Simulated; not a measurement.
# Rb2NaAlF6, a composed functional: a self-consistent calculation at fixed positions

Program: an electronic-structure code (development build), plane waves with its own PAW datasets. The cell is a known structure type with other elements put in, then strained and with its atoms displaced. It was generated, and needn't be a real material.

## Input

Lengths are in Å, energies in eV and positions fractional. Keys for the starting density, mixing and convergence are left out.

```yaml
crystal:
  lattice:
    - [-0.00393, 4.055804, 4.053166]
    - [4.055485, -0.003209, 4.052445]
    - [4.057421, 4.057018, -0.005144]
  atoms:
    - { symbol: Rb, position: [0.251833, 0.249171, 0.2493] }
    - { symbol: Rb, position: [0.750953, 0.74861, 0.744899] }
    - { symbol: Na, position: [0.499956, 0.502753, 0.503468] }
    - { symbol: Al, position: [0.996734, 0.001211, 0.003464] }
    - { symbol: F, position: [0.779304, 0.225279, 0.21105] }
    - { symbol: F, position: [0.226206, 0.779027, 0.220573] }
    - { symbol: F, position: [0.216925, 0.78251, 0.773017] }
    - { symbol: F, position: [0.781551, 0.220185, 0.77562] }
    - { symbol: F, position: [0.223511, 0.219704, 0.775973] }
    - { symbol: F, position: [0.78138, 0.767999, 0.220281] }
kpoints:
  mp_grid: { grid: [4, 4, 4], shift: [0.5, 0.5, 0.0] }
magnetization:
  spin_polarized: false
scf:
  occupations: { method: cold, width: 0.199 }
  lower_state_search: "off"
hamiltonian:
  pseudopotentials: { kind: paw }
  xc: { exchange: r2scan, correlation: pbe }
basis:
  ecutwfc: 500
```

## Result

- Free energy: -13460.0801 eV per cell, -1346.0080 eV per atom (its zero depends on the PAW datasets)
- Energy extrapolated to zero smearing: -13460.0801 eV per cell
- Valence electrons: 72
- k-points at the start of the run: 32
- Spin: not polarised

Electrons near each atom are the smooth valence density's integral over a sphere (radii in Å: Rb 1.40, Na 1.40, Al 1.40, F 0.96). The spheres may overlap, only waves up to 11 Å⁻¹ are summed, and the values aren't ionic charges.

| Atom | Electrons |
|---|---|
| Rb 1 | 7.51 |
| Rb 2 | 7.51 |
| Na 3 | 8.48 |
| Al 4 | 4.86 |
| F 5 | 6.84 |
| F 6 | 6.82 |
| F 7 | 6.82 |
| F 8 | 6.83 |
| F 9 | 6.83 |
| F 10 | 6.82 |

Long-wave Fourier components of the smooth valence density, as its integral over the cell times exp(-iG·r), in electrons:

| h k l | d, Å | Re | Im |
|---|---|---|---|
| 0 0 1 | 4.688 | 0.43 | 0.34 |
| 1 0 0 | 4.686 | 0.68 | -0.05 |
| 0 1 0 | 4.685 | 0.24 | 0.15 |
| 1 1 1 | 4.680 | 0.28 | 0.44 |
| 0 1 1 | 4.058 | 10.3 | -0.10 |
| 1 0 1 | 4.058 | 10.2 | 0.61 |
| 1 1 0 | 4.055 | 10.2 | -0.81 |
| 1 0 -1 | 2.871 | 5.40 | 0.21 |
| 1 -1 0 | 2.870 | 5.33 | -0.67 |
| 0 1 -1 | 2.870 | 5.12 | -1.05 |
| 1 1 2 | 2.869 | 5.24 | -0.53 |
| 2 1 1 | 2.867 | 5.10 | 0.50 |
| 1 2 1 | 2.867 | 5.10 | -1.18 |
| 1 -1 -1 | 2.448 | -7.56 | -0.35 |

This state isn't known to be the ground state.
